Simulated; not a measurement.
# Ca4H4O4, r2SCAN: a self-consistent calculation at fixed positions

Program: an electronic-structure code (development build), plane waves with its own PAW datasets. The cell is a known structure type with other elements put in, at an estimated volume. It was generated, and needn't be a real material.

## Input

Lengths are in Å, energies in eV and positions fractional. Keys for the starting density, mixing and convergence are left out.

```yaml
crystal:
  lattice:
    - [5.379197, 0.0, 0.0]
    - [0.0, 3.592206, 0.0]
    - [-2.448223, 0.0, 6.597166]
  atoms:
    - { symbol: Ca, position: [0.764, 0.257, 0.059] }
    - { symbol: Ca, position: [0.736, 0.757, 0.441] }
    - { symbol: Ca, position: [0.236, 0.743, 0.941] }
    - { symbol: Ca, position: [0.264, 0.243, 0.559] }
    - { symbol: H, position: [0.306, 0.139, 0.237] }
    - { symbol: H, position: [0.194, 0.639, 0.263] }
    - { symbol: H, position: [0.694, 0.861, 0.763] }
    - { symbol: H, position: [0.806, 0.361, 0.737] }
    - { symbol: O, position: [0.445, 0.264, 0.211] }
    - { symbol: O, position: [0.055, 0.764, 0.289] }
    - { symbol: O, position: [0.555, 0.736, 0.789] }
    - { symbol: O, position: [0.945, 0.236, 0.711] }
kpoints:
  mp_grid: { grid: [4, 5, 3], shift: [0.5, 0.5, 0.0] }
magnetization:
  spin_polarized: false
scf:
  occupations: { method: fermi_dirac }
  lower_state_search: "off"
hamiltonian:
  pseudopotentials: { kind: paw }
  xc: r2scan
basis:
  ecutwfc: 500
```

## Result

- Free energy: -9627.3542 eV per cell, -802.2795 eV per atom (its zero depends on the PAW datasets)
- Energy extrapolated to zero smearing: -9627.2554 eV per cell
- Valence electrons: 68
- k-points at the start of the run: 18
- Spin: not polarised

Electrons near each atom are the smooth valence density's integral over a sphere (radii in Å: Ca 1.40, H 0.66, O 0.95). The spheres may overlap, only waves up to 11 Å⁻¹ are summed, and the values aren't ionic charges.

| Atom | Electrons |
|---|---|
| Ca 1 | 8.71 |
| Ca 2 | 8.71 |
| Ca 3 | 8.71 |
| Ca 4 | 8.71 |
| H 5 | 1.16 |
| H 6 | 1.16 |
| H 7 | 1.16 |
| H 8 | 1.16 |
| O 9 | 5.89 |
| O 10 | 5.89 |
| O 11 | 5.89 |
| O 12 | 5.89 |

Long-wave Fourier components of the smooth valence density, as its integral over the cell times exp(-iG·r), in electrons:

| h k l | d, Å | Re | Im |
|---|---|---|---|
| 1 0 -1 | 4.916 | -3.81 | 0.00 |
| 1 0 1 | 3.467 | -1.92 | 0.00 |
| 0 0 2 | 3.299 | -0.93 | 0.00 |
| 0 1 1 | 3.155 | -1.20 | 0.00 |
| 0 1 -1 | 3.155 | -1.20 | 0.00 |
| 1 1 0 | 2.926 | 0.91 | 0.00 |
| 1 -1 0 | 2.926 | 0.91 | 0.00 |
| 1 1 -1 | 2.900 | 2.88 | 0.00 |
| 1 -1 -1 | 2.900 | -2.88 | 0.00 |
| 2 0 0 | 2.522 | -8.04 | 0.00 |
| 1 1 1 | 2.494 | 30.3 | 0.00 |
| 1 -1 1 | 2.494 | -30.3 | 0.00 |
| 2 0 -2 | 2.458 | -30.0 | 0.00 |
| 1 1 -2 | 2.448 | -0.29 | 0.00 |

This state isn't known to be the ground state.
